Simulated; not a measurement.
# Na4I4, PBE: a self-consistent calculation at fixed positions

Program: an electronic-structure code (development build), plane waves with its own PAW datasets. The cell is disordered. It was generated, and needn't be a real material.

## Input

Lengths are in Å, energies in eV and positions fractional. Keys for the starting density, mixing and convergence are left out.

```yaml
crystal:
  lattice:
    - [6.655386, 1.143068, -0.026808]
    - [0.272069, 6.486852, 0.367803]
    - [0.703796, -1.930789, 6.701208]
  atoms:
    - { symbol: Na, position: [0.963733, 0.542167, 0.549202] }
    - { symbol: Na, position: [0.767546, 0.591537, 0.102442] }
    - { symbol: Na, position: [0.288775, 0.826407, 0.36834] }
    - { symbol: Na, position: [0.69219, 0.152496, 0.33063] }
    - { symbol: I, position: [0.491444, 0.560083, 0.717299] }
    - { symbol: I, position: [0.091217, 0.856695, 0.949602] }
    - { symbol: I, position: [0.243969, 0.211101, 0.779619] }
    - { symbol: I, position: [0.714783, 0.115189, 0.799503] }
kpoints:
  mp_grid: { grid: [3, 3, 3], shift: [0.0, 0.5, 0.0] }
magnetization:
  spin_polarized: false
scf:
  occupations: { method: fermi_dirac }
  lower_state_search: "off"
hamiltonian:
  pseudopotentials: { kind: paw }
  xc: pbe
basis:
  ecutwfc: 420
```

## Result

- Free energy: -35999.1578 eV per cell, -4499.8947 eV per atom (its zero depends on the PAW datasets)
- Energy extrapolated to zero smearing: -35999.0770 eV per cell
- Valence electrons: 104
- k-points at the start of the run: 14
- Spin: not polarised

Electrons near each atom are the smooth valence density's integral over a sphere (radii in Å: Na 1.40, I 1.40). The spheres may overlap, only waves up to 11 Å⁻¹ are summed, and the values aren't ionic charges.

| Atom | Electrons |
|---|---|
| Na 1 | 8.18 |
| Na 2 | 8.19 |
| Na 3 | 8.17 |
| Na 4 | 8.15 |
| I 5 | 15.12 |
| I 6 | 15.10 |
| I 7 | 15.11 |
| I 8 | 15.09 |

Long-wave Fourier components of the smooth valence density, as its integral over the cell times exp(-iG·r), in electrons:

| h k l | d, Å | Re | Im |
|---|---|---|---|
| 0 0 1 | 6.810 | 8.07 | 33.6 |
| 1 0 0 | 6.570 | -1.11 | 0.38 |
| 0 1 0 | 6.184 | 3.91 | -0.02 |
| 0 1 -1 | 5.221 | -3.12 | 5.56 |
| 1 1 0 | 5.117 | 17.2 | 3.87 |
| 1 0 1 | 4.980 | 17.9 | -6.20 |
| 1 0 -1 | 4.512 | 0.46 | 7.10 |
| 1 1 -1 | 4.338 | 12.5 | 0.97 |
| 0 1 1 | 4.126 | 24.7 | 1.84 |
| 1 -1 0 | 4.068 | -2.55 | -12.4 |
| 1 1 1 | 3.881 | -0.08 | 4.79 |
| 1 -1 1 | 3.876 | 6.53 | 8.43 |
| 0 0 2 | 3.405 | -17.2 | 14.5 |
| 0 1 -2 | 3.327 | -11.7 | -5.72 |

This state isn't known to be the ground state.
